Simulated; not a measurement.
# S4Yb2H2, PBE: a self-consistent calculation at fixed positions

Program: an electronic-structure code (development build), plane waves with its own PAW datasets. The cell is a known structure type with other elements put in, then strained and with its atoms displaced. It was generated, and needn't be a real material.

## Input

Lengths are in Å, energies in eV and positions fractional. Keys for the starting density, mixing and convergence are left out.

```yaml
crystal:
  lattice:
    - [7.049748, -0.158373, -0.026963]
    - [-0.096589, 4.219344, 0.044704]
    - [-1.713453, 0.088401, 4.861331]
  atoms:
    - { symbol: S, position: [0.57191, 0.751218, 0.75021] }
    - { symbol: S, position: [0.411453, 0.227851, 0.219486] }
    - { symbol: Yb, position: [0.182543, 0.733798, 0.323136] }
    - { symbol: Yb, position: [0.809099, 0.240767, 0.653807] }
    - { symbol: S, position: [0.046113, 0.7442, 0.757788] }
    - { symbol: S, position: [0.952126, 0.281391, 0.230316] }
    - { symbol: H, position: [0.58451, 0.749751, 0.97118] }
    - { symbol: H, position: [0.419134, 0.247877, 0.008415] }
kpoints:
  mp_grid: { grid: [3, 4, 4], shift: [0.0, 0.0, 0.5] }
magnetization:
  spin_polarized: false
scf:
  occupations: { method: fermi_dirac }
  lower_state_search: "off"
hamiltonian:
  pseudopotentials: { kind: paw }
  xc: pbe
basis:
  ecutwfc: 420
```

## Result

- Free energy: -31235.7474 eV per cell, -3904.4684 eV per atom (its zero depends on the PAW datasets)
- Energy extrapolated to zero smearing: -31235.5533 eV per cell
- Valence electrons: 74
- k-points at the start of the run: 24
- Spin: not polarised

Electrons near each atom are the smooth valence density's integral over a sphere (radii in Å: S 1.32, Yb 1.40, H 0.66). The spheres may overlap, only waves up to 11 Å⁻¹ are summed, and the values aren't ionic charges.

| Atom | Electrons |
|---|---|
| S 1 | 5.79 |
| S 2 | 5.79 |
| Yb 3 | 22.11 |
| Yb 4 | 22.04 |
| S 5 | 5.41 |
| S 6 | 5.45 |
| H 7 | 1.04 |
| H 8 | 1.04 |

Long-wave Fourier components of the smooth valence density, as its integral over the cell times exp(-iG·r), in electrons:

| h k l | d, Å | Re | Im |
|---|---|---|---|
| 1 0 0 | 6.637 | 16.2 | 0.04 |
| 0 0 1 | 4.854 | -17.1 | -1.26 |
| 1 0 -1 | 4.749 | 24.3 | -1.10 |
| 0 1 0 | 4.215 | -1.19 | 0.05 |
| 1 -1 0 | 3.617 | -32.8 | 1.51 |
| 1 1 0 | 3.502 | 29.2 | 2.93 |
| 1 0 1 | 3.411 | -37.2 | -3.96 |
| 2 0 0 | 3.318 | -15.0 | -0.88 |
| 2 0 -1 | 3.304 | 26.1 | -0.67 |
| 1 -1 -1 | 3.227 | 27.5 | -4.37 |
| 0 1 1 | 3.216 | 17.4 | 3.84 |
| 0 1 -1 | 3.151 | -16.9 | -1.09 |
| 1 1 -1 | 3.083 | -27.3 | -1.61 |
| 2 -1 -1 | 2.665 | -15.3 | 0.84 |

This state isn't known to be the ground state.
